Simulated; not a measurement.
# Ca4C8, a composed functional: a self-consistent calculation at fixed positions

Program: an electronic-structure code (development build), plane waves with its own PAW datasets. The cell is strained, with displaced atoms. It was generated, and needn't be a real material.

## Input

Lengths are in Å, energies in eV and positions fractional. Keys for the starting density, mixing and convergence are left out.

```yaml
crystal:
  lattice:
    - [6.003118, 0.114371, -0.088511]
    - [0.114371, 5.650937, 0.029167]
    - [-0.088511, 0.029167, 5.944094]
  atoms:
    - { symbol: Ca, position: [0.250125, 0.256296, 0.252105] }
    - { symbol: Ca, position: [0.74217, 0.743881, 0.249278] }
    - { symbol: Ca, position: [0.261308, 0.741217, 0.753606] }
    - { symbol: Ca, position: [0.746965, 0.237066, 0.737473] }
    - { symbol: C, position: [0.901652, 0.894254, 0.894737] }
    - { symbol: C, position: [0.092765, 0.083703, 0.890495] }
    - { symbol: C, position: [0.901256, 0.094779, 0.105956] }
    - { symbol: C, position: [0.122565, 0.903104, 0.097347] }
    - { symbol: C, position: [0.600292, 0.594492, 0.594091] }
    - { symbol: C, position: [0.397444, 0.420774, 0.608403] }
    - { symbol: C, position: [0.600096, 0.40748, 0.396721] }
    - { symbol: C, position: [0.389194, 0.592571, 0.395517] }
kpoints:
  mp_grid: { grid: [3, 3, 3], shift: [0.5, 0.5, 0.0] }
magnetization:
  spin_polarized: false
scf:
  occupations: { method: fermi_dirac }
  lower_state_search: "off"
hamiltonian:
  pseudopotentials: { kind: paw }
  xc: { exchange: { rpbe: 0.35, pbe: 0.65 }, correlation: pbe }
basis:
  ecutwfc: 420
```

## Result

- Free energy: -9273.5202 eV per cell, -772.7933 eV per atom (its zero depends on the PAW datasets)
- Energy extrapolated to zero smearing: -9273.5201 eV per cell
- Valence electrons: 72
- k-points at the start of the run: 14
- Spin: not polarised

Electrons near each atom are the smooth valence density's integral over a sphere (radii in Å: Ca 1.40, C 1.06). The spheres may overlap, only waves up to 11 Å⁻¹ are summed, and the values aren't ionic charges.

| Atom | Electrons |
|---|---|
| Ca 1 | 8.69 |
| Ca 2 | 8.64 |
| Ca 3 | 8.81 |
| Ca 4 | 8.77 |
| C 5 | 3.99 |
| C 6 | 4.11 |
| C 7 | 3.91 |
| C 8 | 3.99 |
| C 9 | 4.16 |
| C 10 | 4.14 |
| C 11 | 4.10 |
| C 12 | 4.14 |

Long-wave Fourier components of the smooth valence density, as its integral over the cell times exp(-iG·r), in electrons:

| h k l | d, Å | Re | Im |
|---|---|---|---|
| 1 0 0 | 5.998 | -1.15 | -0.53 |
| 0 0 1 | 5.942 | -0.63 | 0.14 |
| 0 1 0 | 5.647 | -0.68 | 0.72 |
| 1 0 -1 | 4.286 | 16.2 | -0.91 |
| 1 1 0 | 4.195 | 17.0 | 0.14 |
| 1 0 1 | 4.159 | 15.7 | -0.66 |
| 0 1 1 | 4.116 | 15.9 | 1.80 |
| 0 1 -1 | 4.071 | 16.3 | 0.09 |
| 1 -1 0 | 4.033 | 15.6 | 1.61 |
| 1 1 -1 | 3.448 | 0.68 | -20.6 |
| 1 1 1 | 3.406 | -1.50 | 20.2 |
| 1 -1 -1 | 3.381 | 0.69 | 18.9 |
| 1 -1 1 | 3.294 | -0.86 | -19.9 |
| 2 0 0 | 2.999 | -18.5 | 0.09 |

This state isn't known to be the ground state.
